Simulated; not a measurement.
# Ba2CoO6W, r2SCAN: a self-consistent calculation at fixed positions

Program: an electronic-structure code (development build), plane waves with its own PAW datasets. The cell is disordered. It was generated, and needn't be a real material.

## Input

Lengths are in Å, energies in eV and positions fractional. Keys for the starting density, mixing and convergence are left out.

```yaml
crystal:
  lattice:
    - [5.22725, -1.410409, 1.220193]
    - [-0.114437, 5.116003, -0.208978]
    - [-0.584293, 0.671018, 5.169783]
  atoms:
    - { symbol: Ba, position: [0.411057, 0.030612, 0.627192] }
    - { symbol: Ba, position: [0.675983, 0.609123, 0.934701] }
    - { symbol: Co, position: [0.824294, 0.523196, 0.426314] }
    - { symbol: O, position: [0.262802, 0.252924, 0.124834] }
    - { symbol: O, position: [0.433403, 0.484935, 0.378916] }
    - { symbol: O, position: [0.13836, 0.430949, 0.315458] }
    - { symbol: O, position: [0.467791, 0.071812, 0.137936] }
    - { symbol: O, position: [0.346897, 0.736415, 0.225383] }
    - { symbol: O, position: [0.701303, 0.912019, 0.293365] }
    - { symbol: W, position: [0.967392, 0.22693, 0.770198] }
kpoints:
  mp_grid: { grid: [4, 4, 4], shift: [0.0, 0.0, 0.0] }
magnetization:
  spin_polarized: false
scf:
  occupations: { method: tetrahedron }
  lower_state_search: "off"
hamiltonian:
  pseudopotentials: { kind: paw }
  xc: r2scan
basis:
  ecutwfc: 500
```

## Result

- Free energy: -30843.2959 eV per cell, -3084.3296 eV per atom (its zero depends on the PAW datasets)
- Valence electrons: 87
- k-points at the start of the run: 36
- Spin: not polarised

Electrons near each atom are the smooth valence density's integral over a sphere (radii in Å: Ba 1.40, Co 1.39, O 0.95, W 1.40). The spheres may overlap, only waves up to 11 Å⁻¹ are summed, and the values aren't ionic charges.

| Atom | Electrons |
|---|---|
| Ba 1 | 7.55 |
| Ba 2 | 7.60 |
| Co 3 | 16.64 |
| O 4 | 5.55 |
| O 5 | 5.65 |
| O 6 | 5.61 |
| O 7 | 5.57 |
| O 8 | 5.55 |
| O 9 | 5.50 |
| W 10 | 12.16 |

Long-wave Fourier components of the smooth valence density, as its integral over the cell times exp(-iG·r), in electrons:

| h k l | d, Å | Re | Im |
|---|---|---|---|
| 1 0 0 | 5.290 | -3.04 | 6.50 |
| 0 0 1 | 5.193 | -10.2 | -15.5 |
| 0 1 0 | 4.877 | -13.1 | -7.95 |
| 1 -1 0 | 4.262 | -2.24 | 1.36 |
| 1 0 1 | 3.927 | -9.74 | 2.65 |
| 0 1 1 | 3.784 | 21.7 | 6.56 |
| 1 0 -1 | 3.518 | -0.76 | -18.6 |
| 0 1 -1 | 3.363 | 4.09 | -12.2 |
| 1 -1 -1 | 3.318 | 7.52 | 6.50 |
| 1 -1 1 | 3.271 | 5.39 | 7.60 |
| 1 1 0 | 3.154 | -17.6 | -16.4 |
| 1 1 1 | 2.883 | 11.4 | 13.4 |
| 2 -1 0 | 2.677 | 8.23 | 3.28 |
| 2 0 0 | 2.645 | -4.57 | 14.8 |

This state isn't known to be the ground state.
